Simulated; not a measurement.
# Sn8Co4, BLYP: a self-consistent calculation at fixed positions

Program: an electronic-structure code (development build), plane waves with its own PAW datasets. The cell is strained, with displaced atoms. It was generated, and needn't be a real material.

## Input

Lengths are in Å, energies in eV and positions fractional. Keys for the starting density, mixing and convergence are left out.

```yaml
crystal:
  lattice:
    - [-6.390143, 0.009211, 5.527916]
    - [3.20077, -3.213647, 2.765233]
    - [3.191422, 3.204163, 2.765074]
  atoms:
    - { symbol: Sn, position: [0.431739, 0.939538, 0.241426] }
    - { symbol: Sn, position: [0.928423, 0.458515, 0.71173] }
    - { symbol: Sn, position: [0.323119, 0.532506, 0.820502] }
    - { symbol: Sn, position: [0.821806, 0.048331, 0.268936] }
    - { symbol: Sn, position: [0.073331, 0.596219, 0.258475] }
    - { symbol: Sn, position: [0.588488, 0.077937, 0.763072] }
    - { symbol: Sn, position: [0.165146, 0.990175, 0.664698] }
    - { symbol: Sn, position: [0.656421, 0.498714, 0.205085] }
    - { symbol: Co, position: [0.143554, 0.139542, 0.129213] }
    - { symbol: Co, position: [0.634361, 0.629246, 0.628537] }
    - { symbol: Co, position: [0.370936, 0.396296, 0.352932] }
    - { symbol: Co, position: [0.855474, 0.868986, 0.899893] }
kpoints:
  mp_grid: { grid: [2, 4, 4], shift: [0.0, 0.5, 0.5] }
magnetization:
  spin_polarized: false
scf:
  occupations: { method: fermi_dirac }
  lower_state_search: "off"
hamiltonian:
  pseudopotentials: { kind: paw }
  xc: blyp
basis:
  ecutwfc: 420
```

## Result

- Free energy: -68858.5097 eV per cell, -5738.2091 eV per atom (its zero depends on the PAW datasets)
- Energy extrapolated to zero smearing: -68858.3991 eV per cell
- Valence electrons: 180
- k-points at the start of the run: 16
- Spin: not polarised

Electrons near each atom are the smooth valence density's integral over a sphere (radii in Å: Sn 1.40, Co 1.39). The spheres may overlap, only waves up to 11 Å⁻¹ are summed, and the values aren't ionic charges.

| Atom | Electrons |
|---|---|
| Sn 1 | 12.34 |
| Sn 2 | 12.36 |
| Sn 3 | 12.34 |
| Sn 4 | 12.38 |
| Sn 5 | 12.37 |
| Sn 6 | 12.36 |
| Sn 7 | 12.31 |
| Sn 8 | 12.44 |
| Co 9 | 16.64 |
| Co 10 | 16.67 |
| Co 11 | 16.69 |
| Co 12 | 16.75 |

Long-wave Fourier components of the smooth valence density, as its integral over the cell times exp(-iG·r), in electrons:

| h k l | d, Å | Re | Im |
|---|---|---|---|
| 1 0 0 | 8.361 | -2.14 | 1.41 |
| 0 1 0 | 5.096 | -2.55 | 3.18 |
| 0 0 1 | 5.087 | 2.24 | -5.72 |
| 1 -1 0 | 4.535 | 31.5 | 1.83 |
| 1 0 -1 | 4.522 | 32.0 | -0.06 |
| 1 1 0 | 4.189 | -5.10 | 2.41 |
| 1 0 1 | 4.189 | -1.03 | 3.07 |
| 0 1 1 | 4.182 | 1.23 | -0.76 |
| 2 0 0 | 4.181 | -7.00 | -3.78 |
| 1 -1 -1 | 3.976 | 3.48 | 8.50 |
| 1 1 1 | 3.542 | -0.47 | 4.86 |
| 2 -1 0 | 3.384 | -3.19 | -4.04 |
| 2 0 -1 | 3.375 | -8.07 | 7.03 |
| 0 1 -1 | 3.209 | 34.1 | 0.49 |

This state isn't known to be the ground state.
